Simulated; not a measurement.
# As4Te6, PBE: a self-consistent calculation at fixed positions

Program: an electronic-structure code (development build), plane waves with its own PAW datasets. The cell is a slab in vacuum. It was generated, and needn't be a real material.

## Input

Lengths are in Å, energies in eV and positions fractional. Keys for the starting density, mixing and convergence are left out.

```yaml
crystal:
  lattice:
    - [7.379545, 0.0, 0.0]
    - [0.851729, 9.74894, 0.0]
    - [0.0, 0.0, 11.23614]
  atoms:
    - { symbol: As, position: [0.195512, 0.592828, 0.059386] }
    - { symbol: As, position: [0.674384, 0.450151, 0.303518] }
    - { symbol: As, position: [0.272208, 0.878069, 0.250197] }
    - { symbol: As, position: [0.52019, 0.145535, 0.107769] }
    - { symbol: Te, position: [0.981179, 0.728791, 0.195811] }
    - { symbol: Te, position: [0.891323, 0.305311, 0.148511] }
    - { symbol: Te, position: [0.523522, 0.647612, 0.085358] }
    - { symbol: Te, position: [0.378203, 0.34372, 0.274797] }
    - { symbol: Te, position: [0.639192, 0.988435, 0.290553] }
    - { symbol: Te, position: [0.221928, 0.070605, 0.056869] }
kpoints:
  mp_grid: { grid: [3, 2, 1], shift: [0.0, 0.0, 0.0] }
magnetization:
  spin_polarized: false
scf:
  occupations: { method: fermi_dirac }
  lower_state_search: "off"
hamiltonian:
  pseudopotentials: { kind: paw }
  xc: pbe
basis:
  ecutwfc: 420
```

## Result

- Free energy: -61300.1256 eV per cell, -6130.0126 eV per atom (its zero depends on the PAW datasets)
- Energy extrapolated to zero smearing: -61299.9787 eV per cell
- Valence electrons: 156
- k-points at the start of the run: 4
- Spin: not polarised

Electrons near each atom are the smooth valence density's integral over a sphere (radii in Å: As 1.40, Te 1.40). The spheres may overlap, only waves up to 11 Å⁻¹ are summed, and the values aren't ionic charges.

| Atom | Electrons |
|---|---|
| As 1 | 13.89 |
| As 2 | 13.81 |
| As 3 | 13.60 |
| As 4 | 13.92 |
| Te 5 | 14.07 |
| Te 6 | 13.95 |
| Te 7 | 13.98 |
| Te 8 | 14.03 |
| Te 9 | 13.98 |
| Te 10 | 14.08 |

Long-wave Fourier components of the smooth valence density, as its integral over the cell times exp(-iG·r), in electrons:

| h k l | d, Å | Re | Im |
|---|---|---|---|
| 0 0 1 | 11.236 | 55.4 | -112 |
| 0 1 0 | 9.749 | -2.46 | -3.04 |
| 0 1 1 | 7.364 | -4.23 | 3.46 |
| 0 1 -1 | 7.364 | 2.00 | 1.50 |
| 1 0 0 | 7.351 | -23.1 | -12.7 |
| 1 0 1 | 6.152 | 1.31 | -3.46 |
| 1 0 -1 | 6.152 | 1.00 | -38.0 |
| 1 1 0 | 6.132 | 5.76 | 2.63 |
| 1 -1 0 | 5.638 | -17.1 | -22.3 |
| 0 0 2 | 5.618 | -33.2 | -44.7 |
| 1 1 1 | 5.383 | 7.32 | -10.5 |
| 1 1 -1 | 5.383 | -5.03 | -1.64 |
| 1 -1 1 | 5.040 | -29.8 | 13.7 |
| 1 -1 -1 | 5.040 | 11.9 | -14.2 |

This state isn't known to be the ground state.
